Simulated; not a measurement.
# Ni2O4Ag, a composed functional: a self-consistent calculation at fixed positions

Program: an electronic-structure code (development build), plane waves with its own PAW datasets. The cell is a crystal's, with a point defect. It was generated, and needn't be a real material.

## Input

Lengths are in Å, energies in eV and positions fractional. Keys for the starting density, mixing and convergence are left out.

```yaml
crystal:
  lattice:
    - [1.533776, 2.628741, 0.004225]
    - [-1.578814, 2.654744, 0.007242]
    - [-0.012306, 0.027001, 12.136431]
  atoms:
    - { symbol: Ni, position: [0.009911, 0.997613, 0.003286] }
    - { symbol: Ni, position: [0.996605, 0.986452, 0.511046] }
    - { symbol: O, position: [0.331547, 0.306171, 0.082646] }
    - { symbol: O, position: [0.669042, 0.648782, 0.580714] }
    - { symbol: O, position: [0.313619, 0.292904, 0.416029] }
    - { symbol: O, position: [0.661646, 0.675035, 0.910781] }
    - { symbol: Ag, position: [0.290818, 0.37135, 0.234217] }
kpoints:
  mp_grid: { grid: [4, 4, 1], shift: [0, 0, 0] }
magnetization:
  spin_polarized: false
scf:
  occupations: { method: fermi_dirac }
hamiltonian:
  pseudopotentials: { kind: paw }
  xc:
    exchange: hjs_pbesol
    correlation: pbesol
    exx: { coeff: 0.234, omega: 0.167 }
basis:
  ecutwfc: 420
```

## Result

The hybrid ran on the mesh above. Its free energy and density were then corrected to a 7×7×2 mesh, by adding the change that a PBEsol run showed between the two meshes.

- Free energy: -21408.2926 eV per cell, -3058.3275 eV per atom (its zero depends on the PAW datasets)
- Valence electrons: 79
- k-points at the start of the run: 10
- Spin: not polarised

Electrons near each atom are the smooth valence density's integral over a sphere (radii in Å: Ni 1.38, O 0.95, Ag 1.40). The spheres may overlap, only waves up to 11 Å⁻¹ are summed, and the values aren't ionic charges.

| Atom | Electrons |
|---|---|
| Ni 1 | 17.73 |
| Ni 2 | 17.82 |
| O 3 | 5.72 |
| O 4 | 5.52 |
| O 5 | 5.51 |
| O 6 | 5.39 |
| Ag 7 | 18.35 |

Long-wave Fourier components of the smooth valence density, as its integral over the cell times exp(-iG·r), in electrons:

| h k l | d, Å | Re | Im |
|---|---|---|---|
| 0 0 1 | 12.136 | 1.72 | -17.3 |
| 0 0 2 | 6.068 | 27.0 | -5.91 |
| 0 0 3 | 4.045 | -4.74 | 16.2 |
| 0 0 4 | 3.034 | 29.0 | -0.40 |
| 0 1 0 | 2.701 | 10.6 | -7.97 |
| 1 0 0 | 2.662 | 14.7 | -11.9 |
| 1 1 0 | 2.641 | 9.62 | 8.90 |
| 0 1 1 | 2.639 | -15.9 | 6.03 |
| 0 1 -1 | 2.635 | 15.1 | -8.97 |
| 1 0 1 | 2.600 | -18.5 | 0.94 |
| 1 0 -1 | 2.600 | 17.2 | -5.33 |
| 1 1 1 | 2.583 | 15.3 | 7.26 |
| 1 1 -1 | 2.579 | -15.9 | -7.51 |
| 0 1 2 | 2.472 | 26.5 | 8.20 |

This state isn't known to be the ground state.
